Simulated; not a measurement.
# SmNi2Sn2, r2SCAN with spin-orbit coupling: a self-consistent calculation at fixed positions

Program: an electronic-structure code (development build), plane waves with its own PAW datasets. The cell is strained, with displaced atoms. It was generated, and needn't be a real material.

## Input

Lengths are in Å, energies in eV and positions fractional. Keys for the starting density, mixing and convergence are left out.

```yaml
crystal:
  lattice:
    - [-0.05115, 4.318553, 0.008677]
    - [4.30022, -0.05115, 0.005671]
    - [2.118019, 2.123732, -4.994515]
  atoms:
    - { symbol: Sm, position: [0.114017, 0.967827, 0.934106], spin: 5, spin_axis: [0.36355, 0.36453, -0.85729] }
    - { symbol: Ni, position: [0.78444, 0.20339, 0.527991], spin: 2, spin_axis: [0.36355, 0.36453, -0.85729] }
    - { symbol: Ni, position: [0.298899, 0.800137, 0.505039], spin: 2, spin_axis: [0.36355, 0.36453, -0.85729] }
    - { symbol: Sn, position: [0.378106, 0.38937, 0.301321] }
    - { symbol: Sn, position: [0.599831, 0.612866, 0.785113] }
kpoints:
  mp_grid: { grid: [5, 5, 4], shift: [0.5, 0.5, 0.5] }
magnetization:
  noncollinear: true
  spin_orbit: true
scf:
  occupations: { method: fermi_dirac, width: 0.0432 }
hamiltonian:
  pseudopotentials: { kind: paw_fr }
  xc: r2scan
basis:
  ecutwfc: 500
```

## Result

- Free energy: -31985.2205 eV per cell, -6397.0441 eV per atom (its zero depends on the PAW datasets)
- Energy extrapolated to zero smearing: -31985.2058 eV per cell
- Valence electrons: 80
- k-points at the start of the run: 100
- Spin: spinor wavefunctions
- Total spin moment of the cell: about (2.1, 2.1, -4.9) μB

Electrons near each atom are the smooth valence density's integral over a sphere (radii in Å: Sm 1.40, Ni 1.38, Sn 1.40). The spheres may overlap, only waves up to 11 Å⁻¹ are summed, and the values aren't ionic charges. The spin moments are the program's own, under a smooth weight round each atom that overlaps its neighbours', so an atom can show some of a neighbour's spin and they needn't add up to the total.

| Atom | Electrons | Spin moment (x, y, z), μB |
|---|---|---|
| Sm 1 | 13.86 | 1.88, 1.89, -4.43 |
| Ni 2 | 17.93 | 0.02, 0.02, -0.04 |
| Ni 3 | 18.00 | 0.02, 0.02, -0.04 |
| Sn 4 | 12.75 | 0.00, 0.00, 0.00 |
| Sn 5 | 12.76 | 0.01, 0.01, -0.01 |

Long-wave Fourier components of the smooth valence density, as its integral over the cell times exp(-iG·r), in electrons:

| h k l | d, Å | Re | Im |
|---|---|---|---|
| 0 0 1 | 5.002 | -21.9 | 8.68 |
| 1 0 0 | 3.970 | -8.50 | -7.89 |
| 1 0 1 | 3.958 | -2.17 | -0.55 |
| 0 1 0 | 3.954 | 4.55 | 2.21 |
| 0 1 1 | 3.946 | -9.77 | 10.5 |
| 1 -1 0 | 3.083 | -3.93 | 0.87 |
| 1 1 1 | 3.011 | -0.20 | 5.53 |
| 1 0 -1 | 2.644 | 15.5 | -4.03 |
| 0 1 -1 | 2.638 | 7.60 | 0.09 |
| 1 0 2 | 2.634 | 20.4 | -5.76 |
| 0 1 2 | 2.631 | 18.0 | -0.63 |
| 1 -1 -1 | 2.626 | 25.9 | -11.2 |
| 1 -1 1 | 2.624 | 28.3 | -11.9 |
| 1 1 0 | 2.585 | 31.7 | -9.87 |

This state isn't known to be the ground state. An open f shell has many self-consistent states, and a run often ends in a higher one.
